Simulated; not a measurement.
# BaHBGa, a composed functional: a self-consistent calculation at fixed positions

Program: an electronic-structure code (development build), plane waves with its own PAW datasets. The cell is a known structure type with other elements put in, at an estimated volume. It was generated, and needn't be a real material.

## Input

Lengths are in Å, energies in eV and positions fractional. Keys for the starting density, mixing and convergence are left out.

```yaml
crystal:
  lattice:
    - [4.185444, 0.0, 0.0]
    - [-2.092722, 3.624702, 0.0]
    - [0.0, 0.0, 5.128105]
  atoms:
    - { symbol: Ba, position: [0.0, 0.0, 0.0] }
    - { symbol: H, position: [0.6667, 0.3333, 0.8759] }
    - { symbol: B, position: [0.3333, 0.6667, 0.4555] }
    - { symbol: Ga, position: [0.6667, 0.3333, 0.5423] }
kpoints:
  mp_grid: { grid: [5, 5, 4], shift: [0.0, 0.0, 0.5] }
magnetization:
  spin_polarized: false
scf:
  occupations: { method: gaussian, width: 0.0255 }
  lower_state_search: "off"
hamiltonian:
  pseudopotentials: { kind: paw }
  xc: { exchange: r2scan, correlation: pbe }
basis:
  ecutwfc: 500
```

## Result

- Free energy: -9925.8022 eV per cell, -2481.4506 eV per atom (its zero depends on the PAW datasets)
- Energy extrapolated to zero smearing: -9925.8010 eV per cell
- Valence electrons: 27
- k-points at the start of the run: 30
- Spin: not polarised

Electrons near each atom are the smooth valence density's integral over a sphere (radii in Å: Ba 1.40, H 0.66, B 1.15, Ga 1.40). The spheres may overlap, only waves up to 11 Å⁻¹ are summed, and the values aren't ionic charges.

| Atom | Electrons |
|---|---|
| Ba 1 | 7.38 |
| H 2 | 0.71 |
| B 3 | 2.29 |
| Ga 4 | 12.03 |

Long-wave Fourier components of the smooth valence density, as its integral over the cell times exp(-iG·r), in electrons:

| h k l | d, Å | Re | Im |
|---|---|---|---|
| 0 0 1 | 5.128 | -5.97 | 2.90 |
| 0 1 0 | 3.625 | -1.68 | -7.80 |
| 1 0 0 | 3.625 | -1.68 | 7.80 |
| 1 -1 0 | 3.625 | -1.69 | -7.80 |
| 0 1 1 | 2.960 | 10.8 | 4.72 |
| 0 1 -1 | 2.960 | 5.18 | 7.24 |
| 1 0 1 | 2.960 | 5.18 | -7.24 |
| 1 0 -1 | 2.960 | 10.8 | -4.72 |
| 1 -1 1 | 2.960 | 10.9 | 4.72 |
| 1 -1 -1 | 2.960 | 5.18 | 7.23 |
| 0 0 2 | 2.564 | 10.3 | -2.96 |
| 0 1 2 | 2.093 | -4.92 | -3.64 |
| 0 1 -2 | 2.093 | 0.84 | -6.50 |
| 1 0 2 | 2.093 | 0.84 | 6.50 |

This state isn't known to be the ground state.
